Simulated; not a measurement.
# Eu2Al2P2F2, PBE: a self-consistent calculation at fixed positions

Program: an electronic-structure code (development build), plane waves with its own PAW datasets. The cell is a known structure type with other elements put in, then strained and with its atoms displaced. It was generated, and needn't be a real material.

## Input

Lengths are in Å, energies in eV and positions fractional. Keys for the starting density, mixing and convergence are left out.

```yaml
crystal:
  lattice:
    - [4.063418, 0.002482, -0.00045]
    - [0.002482, 4.065021, 0.000748]
    - [-0.001, 0.001661, 9.035947]
  atoms:
    - { symbol: Eu, position: [0.540682, 0.021593, 0.164072] }
    - { symbol: Eu, position: [0.942871, 0.53673, 0.833267] }
    - { symbol: Al, position: [0.992025, 0.019261, 0.49441] }
    - { symbol: Al, position: [0.480372, 0.441427, 0.488267] }
    - { symbol: P, position: [0.034424, 0.51195, 0.32518] }
    - { symbol: P, position: [0.493604, 0.993952, 0.691085] }
    - { symbol: F, position: [0.961435, 0.983936, 0.996792] }
    - { symbol: F, position: [0.460116, 0.507939, 0.039358] }
kpoints:
  mp_grid: { grid: [5, 5, 2], shift: [0.0, 0.0, 0.5] }
magnetization:
  spin_polarized: false
scf:
  occupations: { method: fermi_dirac }
  lower_state_search: "off"
hamiltonian:
  pseudopotentials: { kind: paw }
  xc: pbe
basis:
  ecutwfc: 420
```

## Result

- Free energy: -21730.0992 eV per cell, -2716.2624 eV per atom (its zero depends on the PAW datasets)
- Energy extrapolated to zero smearing: -21729.2453 eV per cell
- Valence electrons: 64
- k-points at the start of the run: 25
- Spin: not polarised

Electrons near each atom are the smooth valence density's integral over a sphere (radii in Å: Eu 1.40, Al 1.40, P 1.39, F 0.96). The spheres may overlap, only waves up to 11 Å⁻¹ are summed, and the values aren't ionic charges.

| Atom | Electrons |
|---|---|
| Eu 1 | 14.78 |
| Eu 2 | 14.73 |
| Al 3 | 2.09 |
| Al 4 | 2.16 |
| P 5 | 4.57 |
| P 6 | 4.44 |
| F 7 | 6.72 |
| F 8 | 6.71 |

Long-wave Fourier components of the smooth valence density, as its integral over the cell times exp(-iG·r), in electrons:

| h k l | d, Å | Re | Im |
|---|---|---|---|
| 0 0 1 | 9.036 | 20.6 | -1.49 |
| 0 0 2 | 4.518 | -2.16 | -2.13 |
| 0 1 0 | 4.065 | 0.32 | 1.78 |
| 1 0 0 | 4.063 | -0.51 | 6.41 |
| 0 1 1 | 3.708 | -2.92 | -11.1 |
| 0 1 -1 | 3.707 | 4.07 | 14.7 |
| 1 0 -1 | 3.706 | 1.46 | -11.7 |
| 1 0 1 | 3.706 | -2.19 | 19.3 |
| 0 1 2 | 3.022 | -2.41 | -16.7 |
| 1 0 -2 | 3.022 | 2.05 | -24.0 |
| 0 1 -2 | 3.021 | 3.58 | 16.4 |
| 1 0 2 | 3.021 | -0.35 | 19.0 |
| 0 0 3 | 3.012 | -7.41 | -4.68 |
| 1 1 0 | 2.876 | -10.0 | 5.80 |

This state isn't known to be the ground state.
